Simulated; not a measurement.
# Ru2O4EuHgF3, a composed functional: a self-consistent calculation at fixed positions

Program: an electronic-structure code (development build), plane waves with its own PAW datasets. The cell is a stack of two films. It was generated, and needn't be a real material.

## Input

Lengths are in Å, energies in eV and positions fractional. Keys for the starting density, mixing and convergence are left out.

```yaml
crystal:
  lattice:
    - [4.432654, 0.054666, 0.016227]
    - [0.054666, 4.375368, 0.033295]
    - [0.030403, 0.062382, 8.24513]
  atoms:
    - { symbol: Ru, position: [0.57378, 0.483681, 0.291871] }
    - { symbol: Ru, position: [0.072459, 0.03276, 0.092808] }
    - { symbol: O, position: [0.891809, 0.799449, 0.298901] }
    - { symbol: O, position: [0.771631, 0.328831, 0.090578] }
    - { symbol: O, position: [0.293978, 0.184582, 0.298492] }
    - { symbol: O, position: [0.355342, 0.684938, 0.119234] }
    - { symbol: Eu, position: [0.470555, 0.708118, 0.808464] }
    - { symbol: Hg, position: [0.981538, 0.237449, 0.563496] }
    - { symbol: F, position: [0.508692, 0.204134, 0.569684] }
    - { symbol: F, position: [0.004348, 0.674091, 0.557991] }
    - { symbol: F, position: [0.979523, 0.200745, 0.799192] }
kpoints:
  mp_grid: { grid: [4, 4, 3], shift: [0.0, 0.5, 0.5] }
magnetization:
  spin_polarized: false
scf:
  occupations: { method: fermi_dirac }
  lower_state_search: standard
hamiltonian:
  pseudopotentials: { kind: paw }
  xc: { exchange: r2scan, correlation: pbe }
basis:
  ecutwfc: 500
```

## Result

- Free energy: -39073.0580 eV per cell, -3552.0962 eV per atom (its zero depends on the PAW datasets)
- Energy extrapolated to zero smearing: -39072.9138 eV per cell
- Valence electrons: 114
- k-points at the start of the run: 24
- Spin: not polarised

Electrons near each atom are the smooth valence density's integral over a sphere (radii in Å: Ru 1.40, O 0.95, Eu 1.40, Hg 1.40, F 0.96). The spheres may overlap, only waves up to 11 Å⁻¹ are summed, and the values aren't ionic charges.

| Atom | Electrons |
|---|---|
| Ru 1 | 15.55 |
| Ru 2 | 15.37 |
| O 3 | 5.56 |
| O 4 | 5.70 |
| O 5 | 5.67 |
| O 6 | 5.71 |
| Eu 7 | 14.58 |
| Hg 8 | 18.99 |
| F 9 | 6.75 |
| F 10 | 6.80 |
| F 11 | 6.79 |

Long-wave Fourier components of the smooth valence density, as its integral over the cell times exp(-iG·r), in electrons:

| h k l | d, Å | Re | Im |
|---|---|---|---|
| 0 0 1 | 8.244 | -7.91 | -7.44 |
| 1 0 0 | 4.431 | 9.95 | -0.16 |
| 0 1 0 | 4.374 | -2.10 | -13.4 |
| 0 0 2 | 4.122 | -6.08 | -17.2 |
| 1 0 1 | 3.915 | -6.29 | -2.14 |
| 1 0 -1 | 3.892 | -8.41 | -9.97 |
| 0 1 1 | 3.888 | 6.99 | 17.3 |
| 0 1 -1 | 3.840 | 7.08 | 10.9 |
| 1 1 0 | 3.152 | 24.6 | -26.2 |
| 1 -1 0 | 3.075 | 15.2 | 7.34 |
| 1 0 2 | 3.029 | 18.3 | -21.0 |
| 0 1 2 | 3.023 | -5.31 | -21.3 |
| 1 0 -2 | 3.008 | 23.5 | 19.4 |
| 0 1 -2 | 2.978 | 22.3 | -3.77 |

This state isn't known to be the ground state.
